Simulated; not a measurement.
# CRh2B2Ga, HSE06: a self-consistent calculation at fixed positions

Program: an electronic-structure code (development build), plane waves with its own PAW datasets. The cell is a known structure type with other elements put in, then strained and with its atoms displaced. It was generated, and needn't be a real material.

## Input

Lengths are in Å, energies in eV and positions fractional. Keys for the starting density, mixing and convergence are left out.

```yaml
crystal:
  lattice:
    - [-0.008899, 3.666064, 0.011999]
    - [3.676801, -0.008899, -0.034919]
    - [1.880182, 1.812696, -4.860682]
  atoms:
    - { symbol: C, position: [0.997453, 0.007242, 0.987013] }
    - { symbol: Rh, position: [0.719892, 0.219288, 0.501414], spin: 1.0 }
    - { symbol: Rh, position: [0.2584, 0.752373, 0.506332], spin: 1.0 }
    - { symbol: B, position: [0.17548, 0.168199, 0.701795] }
    - { symbol: B, position: [0.863381, 0.859382, 0.307219] }
    - { symbol: Ga, position: [0.527964, 0.488879, 0.994689] }
kpoints:
  mp_grid: { grid: [3, 3, 2], shift: [0, 0, 0] }
magnetization:
  spin_polarized: true
scf:
  occupations: { method: fermi_dirac }
hamiltonian:
  pseudopotentials: { kind: paw }
  xc: hse06
basis:
  ecutwfc: 420
```

## Result

The hybrid ran on the mesh above. Its free energy and density were then corrected to a 5×5×4 mesh, by adding the change that a PBE run showed between the two meshes.

- Free energy: -17153.5215 eV per cell, -2858.9202 eV per atom (its zero depends on the PAW datasets)
- Valence electrons: 57
- k-points at the start of the run: 10
- Spin: collinear, with every site's spin moment under 0.01 μB

Electrons near each atom are the smooth valence density's integral over a sphere (radii in Å: C 1.06, Rh 1.40, B 1.15, Ga 1.40). The spheres may overlap, only waves up to 11 Å⁻¹ are summed, and the values aren't ionic charges.

| Atom | Electrons |
|---|---|
| C 1 | 4.10 |
| Rh 2 | 17.12 |
| Rh 3 | 17.10 |
| B 4 | 4.08 |
| B 5 | 3.66 |
| Ga 6 | 11.70 |

Long-wave Fourier components of the smooth valence density, as its integral over the cell times exp(-iG·r), in electrons:

| h k l | d, Å | Re | Im |
|---|---|---|---|
| 0 0 1 | 4.848 | -15.4 | 1.36 |
| 0 1 1 | 3.459 | -7.77 | -1.30 |
| 1 0 0 | 3.437 | -7.85 | 1.28 |
| 1 0 1 | 3.422 | -1.62 | 1.51 |
| 0 1 0 | 3.416 | -2.60 | -0.76 |
| 1 -1 0 | 2.602 | -6.61 | -1.60 |
| 1 1 1 | 2.590 | -5.68 | -3.51 |
| 0 1 2 | 2.451 | -5.57 | -0.49 |
| 1 0 -1 | 2.432 | -5.96 | 1.84 |
| 0 0 2 | 2.424 | 25.5 | 0.10 |
| 1 0 2 | 2.417 | -10.5 | 1.49 |
| 0 1 -1 | 2.405 | -9.42 | -0.62 |
| 1 -1 -1 | 2.310 | 24.9 | -2.15 |
| 1 1 2 | 2.293 | 24.4 | 1.84 |

This state isn't known to be the ground state.
